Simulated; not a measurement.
# RhHo, PBE with spin-orbit coupling: a self-consistent calculation at fixed positions

Program: an electronic-structure code (development build), plane waves with its own PAW datasets. The cell matches entry 1523385 of the Crystallography Open Database, at 1.047 times its volume per atom.

## Input

Lengths are in Å, energies in eV and positions fractional. Keys for the starting density, mixing and convergence are left out.

```yaml
crystal:
  lattice:
    - [3.4288296, 0.0, 0.0]
    - [0.0, 3.4288296, 0.0]
    - [0.0, 0.0, 3.4288296]
  atoms:
    - { symbol: Rh, position: [0.5, 0.5, 0.5], spin: 1, spin_axis: [-0.45357, 0.89011, 0.04453] }
    - { symbol: Ho, position: [0.0, 0.0, 0.0], spin: 4, spin_axis: [-0.45357, 0.89011, 0.04453] }
kpoints:
  mp_grid: { grid: [5, 5, 5], shift: [0.5, 0.5, 0.5] }
magnetization:
  noncollinear: true
  spin_orbit: true
scf:
  occupations: { method: fermi_dirac }
hamiltonian:
  pseudopotentials: { kind: paw_fr }
  xc: pbe
basis:
  ecutwfc: 420
```

## Result

- Free energy: -17738.4938 eV per cell, -8869.2469 eV per atom (its zero depends on the PAW datasets)
- Energy extrapolated to zero smearing: -17738.4251 eV per cell
- Valence electrons: 38
- k-points at the start of the run: 63
- Spin: spinor wavefunctions
- Total spin moment of the cell: about (-1.6, 3.1, -0.1) μB

Electrons near each atom are the smooth valence density's integral over a sphere (radii in Å: Rh 1.40, Ho 1.40). The spheres may overlap, only waves up to 11 Å⁻¹ are summed, and the values aren't ionic charges. The spin moments are the program's own, under a smooth weight round each atom that overlaps its neighbours', so an atom can show some of a neighbour's spin and they needn't add up to the total.

| Atom | Electrons | Spin moment (x, y, z), μB |
|---|---|---|
| Rh 1 | 16.19 | 0.00, 0.01, 0.00 |
| Ho 2 | 18.98 | -1.58, 2.97, -0.09 |

Long-wave Fourier components of the smooth valence density, as its integral over the cell times exp(-iG·r), in electrons:

| h k l | d, Å | Re | Im |
|---|---|---|---|
| 0 0 1 | 3.429 | 2.79 | 0.00 |
| 0 1 0 | 3.429 | 2.79 | 0.00 |
| 1 0 0 | 3.429 | 2.78 | 0.00 |
| 0 1 1 | 2.425 | 20.0 | 0.00 |
| 0 1 -1 | 2.425 | 20.0 | 0.00 |
| 1 0 1 | 2.425 | 20.0 | 0.00 |
| 1 0 -1 | 2.425 | 20.0 | 0.00 |
| 1 1 0 | 2.425 | 20.0 | 0.00 |
| 1 -1 0 | 2.425 | 20.0 | 0.00 |
| 1 1 1 | 1.980 | 2.71 | 0.00 |
| 1 1 -1 | 1.980 | 2.72 | 0.00 |
| 1 -1 1 | 1.980 | 2.71 | 0.00 |
| 1 -1 -1 | 1.980 | 2.71 | 0.00 |
| 0 0 2 | 1.714 | 12.6 | 0.00 |

This state isn't known to be the ground state. An open f shell has many self-consistent states, and a run often ends in a higher one.
